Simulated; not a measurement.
# Yb2Au6, PBE: a self-consistent calculation at fixed positions

Program: an electronic-structure code (development build), plane waves with its own PAW datasets. The cell matches entry 1510516 of the Crystallography Open Database, at 1.038 times its volume per atom.

## Input

Lengths are in Å, energies in eV and positions fractional. Keys for the starting density, mixing and convergence are left out.

```yaml
crystal:
  lattice:
    - [6.05404252, 0.0, 0.0]
    - [0.0, 4.98901698, 0.0]
    - [0.0, 0.0, 5.13986186]
  atoms:
    - { symbol: Yb, position: [0.0, 0.0, 0.655] }
    - { symbol: Yb, position: [0.5, 0.5, 0.345] }
    - { symbol: Au, position: [0.25, 0.0, 0.155] }
    - { symbol: Au, position: [0.75, 0.0, 0.155] }
    - { symbol: Au, position: [0.75, 0.5, 0.845] }
    - { symbol: Au, position: [0.25, 0.5, 0.845] }
    - { symbol: Au, position: [0.0, 0.5, 0.345] }
    - { symbol: Au, position: [0.5, 0.0, 0.655] }
kpoints:
  mp_grid: { grid: [3, 4, 4], shift: [0.0, 0.0, 0.0] }
magnetization:
  spin_polarized: false
scf:
  occupations: { method: fermi_dirac }
hamiltonian:
  pseudopotentials: { kind: paw }
  xc: pbe
basis:
  ecutwfc: 420
```

## Result

- Free energy: -106490.9152 eV per cell, -13311.3644 eV per atom (its zero depends on the PAW datasets)
- Energy extrapolated to zero smearing: -106490.7609 eV per cell
- Valence electrons: 162
- k-points at the start of the run: 18
- Spin: not polarised

Electrons near each atom are the smooth valence density's integral over a sphere (radii in Å: Yb 1.40, Au 1.40). The spheres may overlap, only waves up to 11 Å⁻¹ are summed, and the values aren't ionic charges.

| Atom | Electrons |
|---|---|
| Yb 1 | 22.13 |
| Yb 2 | 22.13 |
| Au 3 | 17.86 |
| Au 4 | 17.86 |
| Au 5 | 17.86 |
| Au 6 | 17.86 |
| Au 7 | 17.86 |
| Au 8 | 17.86 |

Long-wave Fourier components of the smooth valence density, as its integral over the cell times exp(-iG·r), in electrons:

| h k l | d, Å | Re | Im |
|---|---|---|---|
| 0 0 1 | 5.140 | -5.25 | 0.00 |
| 1 0 1 | 3.918 | 0.00 | 7.61 |
| 1 0 -1 | 3.918 | 0.00 | -7.61 |
| 1 1 0 | 3.850 | 9.23 | 0.00 |
| 1 -1 0 | 3.850 | 9.23 | 0.00 |
| 0 1 1 | 3.580 | 0.00 | 7.55 |
| 0 1 -1 | 3.580 | 0.00 | -7.55 |
| 1 1 1 | 3.082 | -5.22 | 0.00 |
| 1 1 -1 | 3.082 | -5.22 | 0.00 |
| 1 -1 1 | 3.082 | -5.22 | 0.00 |
| 1 -1 -1 | 3.082 | -5.22 | 0.00 |
| 2 0 0 | 3.027 | 9.44 | 0.00 |
| 2 0 1 | 2.608 | -51.2 | 0.00 |
| 2 0 -1 | 2.608 | -51.2 | 0.00 |

This state isn't known to be the ground state.
